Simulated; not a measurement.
# Sb4V2, PBE: a self-consistent calculation at fixed positions

Program: an electronic-structure code (development build), plane waves with its own PAW datasets. The cell is a known structure type with other elements put in, then strained and with its atoms displaced. It was generated, and needn't be a real material.

## Input

Lengths are in Å, energies in eV and positions fractional. Keys for the starting density, mixing and convergence are left out.

```yaml
crystal:
  lattice:
    - [-0.038946, 3.6514, -0.006803]
    - [5.201901, -1.880598, 0.019414]
    - [-0.997825, 1.849332, -7.136118]
  atoms:
    - { symbol: Sb, position: [0.037649, 0.225893, 0.974261] }
    - { symbol: Sb, position: [0.968876, 0.725446, 0.001802] }
    - { symbol: V, position: [0.8772, 0.383701, 0.671577] }
    - { symbol: V, position: [0.147701, 0.605004, 0.32268] }
    - { symbol: Sb, position: [0.560244, 0.774862, 0.59136] }
    - { symbol: Sb, position: [0.370936, 0.21023, 0.36132] }
kpoints:
  mp_grid: { grid: [5, 4, 3], shift: [0.5, 0.5, 0.5] }
magnetization:
  spin_polarized: false
scf:
  occupations: { method: fermi_dirac, width: 0.0172 }
  lower_state_search: "off"
hamiltonian:
  pseudopotentials: { kind: paw }
  xc: pbe
basis:
  ecutwfc: 420
```

## Result

- Free energy: -31761.8143 eV per cell, -5293.6357 eV per atom (its zero depends on the PAW datasets)
- Energy extrapolated to zero smearing: -31761.8129 eV per cell
- Valence electrons: 86
- k-points at the start of the run: 30
- Spin: not polarised

Electrons near each atom are the smooth valence density's integral over a sphere (radii in Å: Sb 1.40, V 1.40). The spheres may overlap, only waves up to 11 Å⁻¹ are summed, and the values aren't ionic charges.

| Atom | Electrons |
|---|---|
| Sb 1 | 13.14 |
| Sb 2 | 13.16 |
| V 3 | 12.00 |
| V 4 | 12.08 |
| Sb 5 | 13.20 |
| Sb 6 | 13.15 |

Long-wave Fourier components of the smooth valence density, as its integral over the cell times exp(-iG·r), in electrons:

| h k l | d, Å | Re | Im |
|---|---|---|---|
| 0 0 1 | 7.130 | -4.14 | -1.16 |
| 0 1 0 | 5.131 | -12.0 | -0.36 |
| 0 1 -1 | 4.470 | 4.78 | -1.41 |
| 0 1 1 | 3.915 | 3.02 | -1.95 |
| 0 0 2 | 3.565 | 11.2 | 3.34 |
| 1 -1 1 | 3.404 | -3.58 | -6.79 |
| 1 0 0 | 3.356 | 15.1 | -4.79 |
| 1 -1 0 | 3.326 | -6.25 | 2.58 |
| 1 0 1 | 3.292 | 6.17 | 3.83 |
| 0 1 -2 | 3.139 | -3.51 | 4.35 |
| 1 -1 2 | 2.868 | 22.6 | 6.82 |
| 1 0 -1 | 2.833 | 38.4 | -0.92 |
| 0 1 2 | 2.754 | 17.0 | 6.25 |
| 1 -1 -1 | 2.734 | 14.9 | -1.79 |

This state isn't known to be the ground state.
